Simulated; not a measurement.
# U2Pb6, PBE: a self-consistent calculation at fixed positions

Program: an electronic-structure code (development build), plane waves with its own PAW datasets. The cell matches entry 1522379 of the Crystallography Open Database, at 1.036 times its volume per atom.

## Input

Lengths are in Å, energies in eV and positions fractional. Keys for the starting density, mixing and convergence are left out.

```yaml
crystal:
  lattice:
    - [4.84800616, 4.84800616, 0.0]
    - [0.0, 4.84800616, 4.84800616]
    - [4.84800616, 0.0, 4.84800616]
  atoms:
    - { symbol: U, position: [0.0, 0.0, 0.0], spin: 2.0 }
    - { symbol: U, position: [0.5, 0.5, 0.5], spin: -2.0 }
    - { symbol: Pb, position: [0.0, 0.5, 0.0] }
    - { symbol: Pb, position: [0.5, 0.0, 0.5] }
    - { symbol: Pb, position: [0.0, 0.0, 0.5] }
    - { symbol: Pb, position: [0.5, 0.5, 0.0] }
    - { symbol: Pb, position: [0.0, 0.5, 0.5] }
    - { symbol: Pb, position: [0.5, 0.0, 0.0] }
kpoints:
  mp_grid: { grid: [3, 3, 3], shift: [0.0, 0.0, 0.0] }
magnetization:
  spin_polarized: true
scf:
  occupations: { method: gaussian, width: 0.1043 }
hamiltonian:
  pseudopotentials: { kind: paw }
  xc: pbe
basis:
  ecutwfc: 420
```

## Result

- Free energy: -99618.6340 eV per cell, -12452.3293 eV per atom (its zero depends on the PAW datasets)
- Energy extrapolated to zero smearing: -99618.6033 eV per cell
- Valence electrons: 112
- k-points at the start of the run: 14 (the crystal's symmetry wasn't imposed)
- Spin: collinear
- Total spin moment of the cell: about 0.0 μB

Electrons near each atom are the smooth valence density's integral over a sphere (radii in Å: U 1.40, Pb 1.40). The spheres may overlap, only waves up to 11 Å⁻¹ are summed, and the values aren't ionic charges. The spin moments are the program's own, from other spheres that don't overlap.

| Atom | Electrons | Spin moment, μB |
|---|---|---|
| U 1 | 10.88 | 2.67 |
| U 2 | 10.88 | -2.67 |
| Pb 3 | 12.08 | 0.00 |
| Pb 4 | 12.08 | 0.00 |
| Pb 5 | 12.08 | 0.00 |
| Pb 6 | 12.08 | 0.00 |
| Pb 7 | 12.08 | 0.00 |
| Pb 8 | 12.08 | 0.00 |

Long-wave Fourier components of the smooth valence density, as the integral over the cell of the density times exp(-iG·r), in electrons:

| h k l | d, Å | Re | Im |
|---|---|---|---|
| 0 1 1 | 4.848 | -2.48 | 0.00 |
| 1 0 1 | 4.848 | -2.47 | 0.00 |
| 1 1 0 | 4.848 | -2.48 | 0.00 |
| 1 2 1 | 3.428 | -3.78 | 0.00 |
| 2 1 1 | 3.428 | -3.75 | 0.00 |
| 0 1 -1 | 3.428 | -3.75 | 0.00 |
| 1 0 -1 | 3.428 | -3.78 | 0.00 |
| 1 1 2 | 3.428 | -3.75 | 0.00 |
| 1 -1 0 | 3.428 | -3.75 | 0.00 |
| 0 0 2 | 2.799 | 51.3 | 0.00 |
| 0 2 0 | 2.799 | 51.3 | 0.00 |
| 2 0 0 | 2.799 | 51.3 | 0.00 |
| 2 2 2 | 2.799 | 51.3 | 0.00 |
| 0 2 2 | 2.424 | 41.9 | 0.00 |

This state isn't known to be the ground state. An open f shell has many self-consistent states, and a run often ends in a higher one.
